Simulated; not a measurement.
# CoHfO3, r2SCANh: a self-consistent calculation at fixed positions

Program: an electronic-structure code (development build), plane waves with its own PAW datasets. The cell is a crystal's, with a point defect. It was generated, and needn't be a real material.

## Input

Lengths are in Å, energies in eV and positions fractional. Keys for the starting density, mixing and convergence are left out.

```yaml
crystal:
  lattice:
    - [3.508074, 0.057752, -0.144014]
    - [0.057752, 3.615012, -0.035337]
    - [-0.144014, -0.035337, 3.46039]
  atoms:
    - { symbol: Co, position: [0.471132, 0.49879, 0.508633], spin: 3.0 }
    - { symbol: Hf, position: [0.035678, 0.98211, 0.998012], spin: 0.0 }
    - { symbol: O, position: [0.516622, 0.503597, 0.991918], spin: 0.0 }
    - { symbol: O, position: [0.993881, 0.506562, 0.51], spin: 0.0 }
    - { symbol: O, position: [0.512914, 0.021177, 0.52863], spin: 0.0 }
kpoints:
  mp_grid: { grid: [3, 3, 3], shift: [0, 0, 0] }
magnetization:
  spin_polarized: true
scf:
  occupations: { method: fermi_dirac }
hamiltonian:
  pseudopotentials: { kind: paw }
  xc: r2scanh
basis:
  ecutwfc: 500
```

## Result

The hybrid ran on the mesh above. Its free energy and density were then corrected to a 5×5×5 mesh, by adding the change that an r2SCAN run showed between the two meshes.

- Free energy: -22566.7085 eV per cell, -4513.3417 eV per atom (its zero depends on the PAW datasets)
- Valence electrons: 61
- k-points at the start of the run: 14
- Spin: collinear
- Total spin moment of the cell: about 0.7 μB

Electrons near each atom are the smooth valence density's integral over a sphere (radii in Å: Co 1.39, Hf 1.40, O 0.95). The spheres may overlap, only waves up to 11 Å⁻¹ are summed, and the values aren't ionic charges. The spin moments are the program's own, from other spheres that don't overlap.

| Atom | Electrons | Spin moment, μB |
|---|---|---|
| Co 1 | 20.20 | 0.62 |
| Hf 2 | 23.67 | 0.11 |
| O 3 | 5.97 | -0.03 |
| O 4 | 5.95 | -0.03 |
| O 5 | 5.91 | -0.02 |

Long-wave Fourier components of the smooth valence density, as its integral over the cell times exp(-iG·r), in electrons:

| h k l | d, Å | Re | Im |
|---|---|---|---|
| 0 1 0 | 3.613 | 0.47 | 1.74 |
| 1 0 0 | 3.498 | 0.34 | -5.55 |
| 0 0 1 | 3.451 | 0.59 | 2.38 |
| 1 0 -1 | 2.564 | 22.2 | -0.32 |
| 1 1 0 | 2.553 | 22.6 | 0.80 |
| 0 1 -1 | 2.518 | 22.6 | 2.40 |
| 1 -1 0 | 2.475 | 21.4 | -3.85 |
| 0 1 1 | 2.474 | 22.4 | 2.06 |
| 1 0 1 | 2.362 | 21.0 | -2.28 |
| 1 1 -1 | 2.128 | 13.0 | -4.59 |
| 1 -1 -1 | 2.056 | 11.6 | -5.78 |
| 1 1 1 | 1.985 | 11.3 | -4.09 |
| 1 -1 1 | 1.969 | 10.8 | -5.36 |
| 0 2 0 | 1.807 | 27.0 | 1.49 |

This state isn't known to be the ground state. A hybrid can settle in a wrong state on a partly filled d or f shell, so these values are doubtful.
